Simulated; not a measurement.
# Y2Mn2O6, LDA: a self-consistent calculation at fixed positions

Program: an electronic-structure code (development build), plane waves with its own PAW datasets. The cell is strained, with displaced atoms. It was generated, and needn't be a real material.

## Input

Lengths are in Å, energies in eV and positions fractional. Keys for the starting density, mixing and convergence are left out.

```yaml
crystal:
  lattice:
    - [1.860887, 3.191242, -0.003389]
    - [-3.712296, -0.005478, 0.000361]
    - [-0.00113, -0.011585, 11.506872]
  atoms:
    - { symbol: "Y", position: [0.041054, 0.976736, 0.988091] }
    - { symbol: "Y", position: [0.023048, 0.987885, 0.511753] }
    - { symbol: Mn, position: [0.706692, 0.334458, 0.254617] }
    - { symbol: Mn, position: [0.333178, 0.671585, 0.756332] }
    - { symbol: O, position: [0.003499, 0.992862, 0.249238] }
    - { symbol: O, position: [0.995872, 0.030085, 0.736021] }
    - { symbol: O, position: [0.666985, 0.305529, 0.090058] }
    - { symbol: O, position: [0.346278, 0.703945, 0.581637] }
    - { symbol: O, position: [0.653985, 0.365137, 0.406191] }
    - { symbol: O, position: [0.341944, 0.66566, 0.920561] }
kpoints:
  mp_grid: { grid: [6, 6, 2], shift: [0.5, 0.0, 0.5] }
magnetization:
  spin_polarized: false
scf:
  occupations: { method: fermi_dirac }
  lower_state_search: "off"
hamiltonian:
  pseudopotentials: { kind: paw }
  xc: lda
basis:
  ecutwfc: 420
```

## Result

- Free energy: -18511.2646 eV per cell, -1851.1265 eV per atom (its zero depends on the PAW datasets)
- Energy extrapolated to zero smearing: -18510.9789 eV per cell
- Valence electrons: 88
- k-points at the start of the run: 36
- Spin: not polarised

Electrons near each atom are the smooth valence density's integral over a sphere (radii in Å: Y 1.40, Mn 1.40, O 0.95). The spheres may overlap, only waves up to 11 Å⁻¹ are summed, and the values aren't ionic charges.

| Atom | Electrons |
|---|---|
| Y 1 | 8.95 |
| Y 2 | 8.96 |
| Mn 3 | 15.07 |
| Mn 4 | 14.70 |
| O 5 | 5.48 |
| O 6 | 5.51 |
| O 7 | 5.64 |
| O 8 | 5.70 |
| O 9 | 5.69 |
| O 10 | 5.74 |

Long-wave Fourier components of the smooth valence density, as its integral over the cell times exp(-iG·r), in electrons:

| h k l | d, Å | Re | Im |
|---|---|---|---|
| 0 0 1 | 11.507 | -0.22 | 0.76 |
| 0 0 2 | 5.753 | -10.1 | 0.75 |
| 0 0 3 | 3.836 | 1.43 | 3.21 |
| 1 -1 0 | 3.212 | -2.41 | -1.56 |
| 0 1 0 | 3.204 | 1.51 | 1.53 |
| 1 0 0 | 3.188 | 1.81 | -1.17 |
| 1 -1 -1 | 3.095 | 24.0 | -1.41 |
| 1 -1 1 | 3.093 | -27.1 | 2.94 |
| 0 1 -1 | 3.087 | 25.4 | -1.87 |
| 0 1 1 | 3.086 | -25.7 | 1.72 |
| 1 0 -1 | 3.074 | -27.3 | 0.35 |
| 1 0 1 | 3.071 | 26.6 | -2.57 |
| 0 0 4 | 2.877 | 28.1 | -1.37 |
| 1 -1 -2 | 2.806 | 8.24 | -4.65 |

This state isn't known to be the ground state.
